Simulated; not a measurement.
# Re2C2N6, r2SCAN: a self-consistent calculation at fixed positions

Program: an electronic-structure code (development build), plane waves with its own PAW datasets. The cell is a slab in vacuum. It was generated, and needn't be a real material.

## Input

Lengths are in Å, energies in eV and positions fractional. Keys for the starting density, mixing and convergence are left out.

```yaml
crystal:
  lattice:
    - [4.889269, 0.0, 0.0]
    - [-2.461571, -5.300656, 0.0]
    - [0.0, 0.0, 15.383578]
  atoms:
    - { symbol: Re, position: [0.17053, 0.951929, 0.101414], spin: 2.0 }
    - { symbol: Re, position: [0.814021, 0.344507, 0.227904], spin: -2.0 }
    - { symbol: C, position: [0.486255, 0.629301, 0.162168] }
    - { symbol: C, position: [0.784143, 0.239794, 0.020103] }
    - { symbol: "N", position: [0.624833, 0.603668, 0.229474] }
    - { symbol: "N", position: [0.208711, 0.623276, 0.160773] }
    - { symbol: "N", position: [0.671814, 0.705176, 0.088241] }
    - { symbol: "N", position: [0.102595, 0.104874, 0.219888] }
    - { symbol: "N", position: [0.063911, 0.227128, 0.033688] }
    - { symbol: "N", position: [0.610231, 0.178225, 0.099837] }
kpoints:
  mp_grid: { grid: [4, 4, 1], shift: [0.0, 0.0, 0.0] }
magnetization:
  spin_polarized: true
scf:
  occupations: { method: fermi_dirac }
hamiltonian:
  pseudopotentials: { kind: paw }
  xc: r2scan
basis:
  ecutwfc: 500
```

## Result

- Free energy: -24558.6770 eV per cell, -2455.8677 eV per atom (its zero depends on the PAW datasets)
- Energy extrapolated to zero smearing: -24558.6439 eV per cell
- Valence electrons: 68
- k-points at the start of the run: 10
- Spin: collinear
- Total spin moment of the cell: about -2.0 μB

Electrons near each atom are the smooth valence density's integral over a sphere (radii in Å: Re 1.40, C 1.06, N 1.02). The spheres may overlap, only waves up to 11 Å⁻¹ are summed, and the values aren't ionic charges. The spin moments are the program's own, from other spheres that don't overlap.

| Atom | Electrons | Spin moment, μB |
|---|---|---|
| Re 1 | 13.42 | -0.98 |
| Re 2 | 13.15 | -1.64 |
| C 3 | 5.32 | -0.04 |
| C 4 | 4.12 | 0.03 |
| N 5 | 5.18 | 0.17 |
| N 6 | 5.15 | 0.04 |
| N 7 | 4.87 | 0.42 |
| N 8 | 4.46 | 0.65 |
| N 9 | 4.85 | 0.33 |
| N 10 | 5.02 | 0.20 |

Long-wave Fourier components of the smooth valence density, as its integral over the cell times exp(-iG·r), in electrons:

| h k l | d, Å | Re | Im |
|---|---|---|---|
| 0 0 1 | 15.384 | 36.9 | -47.3 |
| 0 0 2 | 7.692 | -10.2 | -38.4 |
| 0 1 0 | 5.301 | 0.76 | -8.22 |
| 0 0 3 | 5.128 | -15.5 | -5.45 |
| 0 1 1 | 5.011 | 2.36 | 0.71 |
| 0 1 -1 | 5.011 | 10.8 | -6.68 |
| 1 -1 0 | 4.445 | -2.09 | -5.31 |
| 1 0 0 | 4.434 | 7.27 | 4.28 |
| 0 1 2 | 4.365 | 14.2 | -3.91 |
| 0 1 -2 | 4.365 | 9.40 | 6.20 |
| 1 -1 1 | 4.271 | -4.45 | -0.56 |
| 1 -1 -1 | 4.271 | 5.10 | -5.12 |
| 1 0 1 | 4.261 | 8.45 | -5.94 |
| 1 0 -1 | 4.261 | -0.37 | 2.13 |

This state isn't known to be the ground state.
